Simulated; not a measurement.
# OsTi, r2SCAN with spin-orbit coupling: a self-consistent calculation at fixed positions

Program: an electronic-structure code (development build), plane waves with its own PAW datasets. The cell matches entry 1523502 of the Crystallography Open Database, at 1.017 times its volume per atom.

## Input

Lengths are in Å, energies in eV and positions fractional. Keys for the starting density, mixing and convergence are left out.

```yaml
crystal:
  lattice:
    - [3.086956, 0.0, 0.0]
    - [0.0, 3.086956, 0.0]
    - [0.0, 0.0, 3.086956]
  atoms:
    - { symbol: Os, position: [0.0, 0.0, 0.0] }
    - { symbol: Ti, position: [0.5, 0.5, 0.5] }
kpoints:
  mp_grid: { grid: [6, 6, 6], shift: [0.5, 0.5, 0.5] }
magnetization:
  noncollinear: true
  spin_orbit: true
scf:
  occupations: { method: methfessel_paxton, width: 0.0249 }
hamiltonian:
  pseudopotentials: { kind: paw_fr }
  xc: r2scan
basis:
  ecutwfc: 500
```

## Result

- Free energy: -13878.1680 eV per cell, -6939.0840 eV per atom (its zero depends on the PAW datasets)
- Energy extrapolated to zero smearing: -13878.1680 eV per cell
- Valence electrons: 28
- k-points at the start of the run: 10
- Spin: spinor wavefunctions, with every site's spin moment under 0.01 μB

Electrons near each atom are the smooth valence density's integral over a sphere (radii in Å: Os 1.40, Ti 1.40). The spheres may overlap, only waves up to 11 Å⁻¹ are summed, and the values aren't ionic charges.

| Atom | Electrons |
|---|---|
| Os 1 | 15.01 |
| Ti 2 | 11.28 |

Long-wave Fourier components of the smooth valence density, as its integral over the cell times exp(-iG·r), in electrons:

| h k l | d, Å | Re | Im |
|---|---|---|---|
| 0 0 1 | 3.087 | 1.93 | 0.00 |
| 0 1 0 | 3.087 | 1.93 | 0.00 |
| 1 0 0 | 3.087 | 1.93 | 0.00 |
| 0 1 1 | 2.183 | 11.2 | 0.00 |
| 0 1 -1 | 2.183 | 11.2 | 0.00 |
| 1 0 1 | 2.183 | 11.2 | 0.00 |
| 1 0 -1 | 2.183 | 11.2 | 0.00 |
| 1 1 0 | 2.183 | 11.2 | 0.00 |
| 1 -1 0 | 2.183 | 11.2 | 0.00 |
| 1 1 1 | 1.782 | -0.08 | 0.00 |
| 1 1 -1 | 1.782 | -0.08 | 0.00 |
| 1 -1 1 | 1.782 | -0.08 | 0.00 |
| 1 -1 -1 | 1.782 | -0.08 | 0.00 |
| 0 0 2 | 1.544 | 5.86 | 0.00 |

This state isn't known to be the ground state.
